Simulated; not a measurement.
# Mo2Al2B2, r2SCAN: a self-consistent calculation at fixed positions

Program: an electronic-structure code (development build), plane waves with its own PAW datasets. The cell is strained, with displaced atoms. It was generated, and needn't be a real material.

## Input

Lengths are in Å, energies in eV and positions fractional. Keys for the starting density, mixing and convergence are left out.

```yaml
crystal:
  lattice:
    - [3.178948, -0.055103, 0.008678]
    - [1.709387, -6.930712, -0.192709]
    - [-0.008393, -0.087576, -3.118193]
  atoms:
    - { symbol: Mo, position: [0.398178, 0.180767, 0.715367] }
    - { symbol: Mo, position: [0.602948, 0.818068, 0.236201] }
    - { symbol: Al, position: [0.176527, 0.603861, 0.770452] }
    - { symbol: Al, position: [0.825136, 0.400008, 0.28966] }
    - { symbol: B, position: [0.944532, 0.061784, 0.242484] }
    - { symbol: B, position: [0.022144, 0.94863, 0.707894] }
kpoints:
  mp_grid: { grid: [6, 3, 6], shift: [0.5, 0.0, 0.0] }
magnetization:
  spin_polarized: false
scf:
  occupations: { method: fermi_dirac }
  lower_state_search: "off"
hamiltonian:
  pseudopotentials: { kind: paw }
  xc: r2scan
basis:
  ecutwfc: 500
```

## Result

- Free energy: -11331.2542 eV per cell, -1888.5424 eV per atom (its zero depends on the PAW datasets)
- Energy extrapolated to zero smearing: -11331.2374 eV per cell
- Valence electrons: 40
- k-points at the start of the run: 54
- Spin: not polarised

Electrons near each atom are the smooth valence density's integral over a sphere (radii in Å: Mo 1.40, Al 1.40, B 1.15). The spheres may overlap, only waves up to 11 Å⁻¹ are summed, and the values aren't ionic charges.

| Atom | Electrons |
|---|---|
| Mo 1 | 13.10 |
| Mo 2 | 13.02 |
| Al 3 | 2.59 |
| Al 4 | 2.64 |
| B 5 | 3.44 |
| B 6 | 3.44 |

Long-wave Fourier components of the smooth valence density, as the integral over the cell of the density times exp(-iG·r), in electrons:

| h k l | d, Å | Re | Im |
|---|---|---|---|
| 0 1 0 | 6.892 | 11.6 | -0.07 |
| 0 2 0 | 3.446 | -8.48 | -0.27 |
| 1 1 0 | 3.120 | -11.1 | 0.23 |
| 0 0 1 | 3.114 | -1.51 | -0.20 |
| 1 0 0 | 3.073 | -9.36 | 0.35 |
| 0 1 1 | 2.901 | 11.3 | 2.03 |
| 0 1 -1 | 2.780 | -12.1 | 1.97 |
| 1 2 0 | 2.657 | 2.57 | 0.11 |
| 1 -1 0 | 2.572 | 4.12 | 0.23 |
| 0 2 1 | 2.379 | 7.88 | 1.29 |
| 0 3 0 | 2.297 | -9.54 | -0.20 |
| 0 2 -1 | 2.248 | -6.56 | 0.88 |
| 1 1 1 | 2.211 | -4.50 | -0.75 |
| 1 0 -1 | 2.209 | -6.03 | 0.93 |

This state isn't known to be the ground state.
